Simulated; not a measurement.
# S4As4Ni4, LDA with spin-orbit coupling: a self-consistent calculation at fixed positions

Program: an electronic-structure code (development build), plane waves with its own PAW datasets. The cell matches entry 1529673 of the Crystallography Open Database, at 0.978 times its volume per atom.

## Input

Lengths are in Å, energies in eV and positions fractional. Keys for the starting density, mixing and convergence are left out.

```yaml
crystal:
  lattice:
    - [5.639603, 0.0, 0.0]
    - [0.0, 5.639603, 0.0]
    - [0.0, 0.0, 5.639603]
  atoms:
    - { symbol: S, position: [0.645, 0.645, 0.645] }
    - { symbol: S, position: [0.855, 0.355, 0.145] }
    - { symbol: S, position: [0.145, 0.855, 0.355] }
    - { symbol: S, position: [0.355, 0.145, 0.855] }
    - { symbol: As, position: [0.41, 0.41, 0.41] }
    - { symbol: As, position: [0.09, 0.59, 0.91] }
    - { symbol: As, position: [0.91, 0.09, 0.59] }
    - { symbol: As, position: [0.59, 0.91, 0.09] }
    - { symbol: Ni, position: [0.0, 0.0, 0.0] }
    - { symbol: Ni, position: [0.5, 0.0, 0.5] }
    - { symbol: Ni, position: [0.5, 0.5, 0.0] }
    - { symbol: Ni, position: [0.0, 0.5, 0.5] }
kpoints:
  mp_grid: { grid: [3, 3, 3], shift: [0.0, 0.0, 0.0] }
magnetization:
  noncollinear: true
  spin_orbit: true
scf:
  occupations: { method: fermi_dirac, width: 0.0126 }
hamiltonian:
  pseudopotentials: { kind: paw_fr }
  xc: lda
basis:
  ecutwfc: 420
```

## Result

- Free energy: -45671.7483 eV per cell, -3805.9790 eV per atom (its zero depends on the PAW datasets)
- Energy extrapolated to zero smearing: -45671.7432 eV per cell
- Valence electrons: 156
- k-points at the start of the run: 4
- Spin: spinor wavefunctions, with every site's spin moment under 0.01 μB

Electrons near each atom are the smooth valence density's integral over a sphere (radii in Å: S 1.32, As 1.40, Ni 1.38). The spheres may overlap, only waves up to 11 Å⁻¹ are summed, and the values aren't ionic charges.

| Atom | Electrons |
|---|---|
| S 1 | 5.47 |
| S 2 | 5.47 |
| S 3 | 5.47 |
| S 4 | 5.47 |
| As 5 | 14.10 |
| As 6 | 14.10 |
| As 7 | 14.10 |
| As 8 | 14.10 |
| Ni 9 | 17.98 |
| Ni 10 | 17.98 |
| Ni 11 | 17.98 |
| Ni 12 | 17.98 |

Long-wave Fourier components of the smooth valence density, as its integral over the cell times exp(-iG·r), in electrons:

| h k l | d, Å | Re | Im |
|---|---|---|---|
| 0 1 1 | 3.988 | 0.00 | 14.0 |
| 0 1 -1 | 3.988 | 0.00 | 14.0 |
| 1 0 1 | 3.988 | 0.00 | 14.0 |
| 1 0 -1 | 3.988 | 0.00 | -14.0 |
| 1 1 0 | 3.988 | 0.00 | 14.0 |
| 1 -1 0 | 3.988 | 0.00 | 14.0 |
| 1 1 1 | 3.256 | 28.6 | 0.75 |
| 1 1 -1 | 3.256 | 28.6 | -0.75 |
| 1 -1 1 | 3.256 | 28.6 | -0.75 |
| 1 -1 -1 | 3.256 | 28.6 | 0.75 |
| 0 0 2 | 2.820 | 66.8 | 0.00 |
| 0 2 0 | 2.820 | 66.8 | 0.00 |
| 2 0 0 | 2.820 | 66.8 | 0.00 |
| 0 1 2 | 2.522 | 0.00 | -22.6 |

This state isn't known to be the ground state.
